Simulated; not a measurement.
# Si2Zr2Se2, HSE06: a self-consistent calculation at fixed positions

Program: an electronic-structure code (development build), plane waves with its own PAW datasets. The cell is a known structure type with other elements put in, at an estimated volume. It was generated, and needn't be a real material.

## Input

Lengths are in Å, energies in eV and positions fractional. Keys for the starting density, mixing and convergence are left out.

```yaml
crystal:
  lattice:
    - [3.699324, 0.0, 0.0]
    - [0.0, 3.699324, 0.0]
    - [0.0, 0.0, 8.260821]
  atoms:
    - { symbol: Si, position: [0.0, 0.0, 0.0] }
    - { symbol: Si, position: [0.5, 0.5, 0.0] }
    - { symbol: Zr, position: [0.0, 0.5, 0.268] }
    - { symbol: Zr, position: [0.5, 0.0, 0.732] }
    - { symbol: Se, position: [0.0, 0.5, 0.618] }
    - { symbol: Se, position: [0.5, 0.0, 0.382] }
kpoints:
  mp_grid: { grid: [3, 3, 2], shift: [0, 0, 0] }
magnetization:
  spin_polarized: false
scf:
  occupations: { method: fermi_dirac }
hamiltonian:
  pseudopotentials: { kind: paw }
  xc: hse06
basis:
  ecutwfc: 420
```

## Result

The hybrid ran on the mesh above. Its free energy and density were then corrected to a 5×5×2 mesh, by adding the change that a PBE run showed between the two meshes.

- Free energy: -20592.7282 eV per cell, -3432.1214 eV per atom (its zero depends on the PAW datasets)
- Valence electrons: 64
- k-points at the start of the run: 6
- Spin: not polarised

Electrons near each atom are the smooth valence density's integral over a sphere (radii in Å: Si 1.40, Zr 1.40, Se 1.40). The spheres may overlap, only waves up to 11 Å⁻¹ are summed, and the values aren't ionic charges.

| Atom | Electrons |
|---|---|
| Si 1 | 3.41 |
| Si 2 | 3.41 |
| Zr 3 | 9.93 |
| Zr 4 | 9.93 |
| Se 5 | 15.25 |
| Se 6 | 15.25 |

Long-wave Fourier components of the smooth valence density, as its integral over the cell times exp(-iG·r), in electrons:

| h k l | d, Å | Re | Im |
|---|---|---|---|
| 0 0 1 | 8.261 | -17.8 | 0.00 |
| 0 0 2 | 4.130 | -9.08 | 0.00 |
| 0 1 1 | 3.376 | 0.00 | -2.59 |
| 0 1 -1 | 3.376 | 0.00 | 2.59 |
| 1 0 1 | 3.376 | 0.00 | 2.59 |
| 1 0 -1 | 3.376 | 0.00 | -2.59 |
| 0 1 2 | 2.756 | 0.00 | 18.2 |
| 0 1 -2 | 2.756 | 0.00 | -18.2 |
| 1 0 2 | 2.756 | 0.00 | -18.2 |
| 1 0 -2 | 2.756 | 0.00 | 18.2 |
| 0 0 3 | 2.754 | 17.3 | 0.00 |
| 1 1 0 | 2.616 | -28.3 | 0.00 |
| 1 -1 0 | 2.616 | -28.3 | 0.00 |
| 1 1 1 | 2.494 | 16.1 | 0.00 |

This state isn't known to be the ground state.
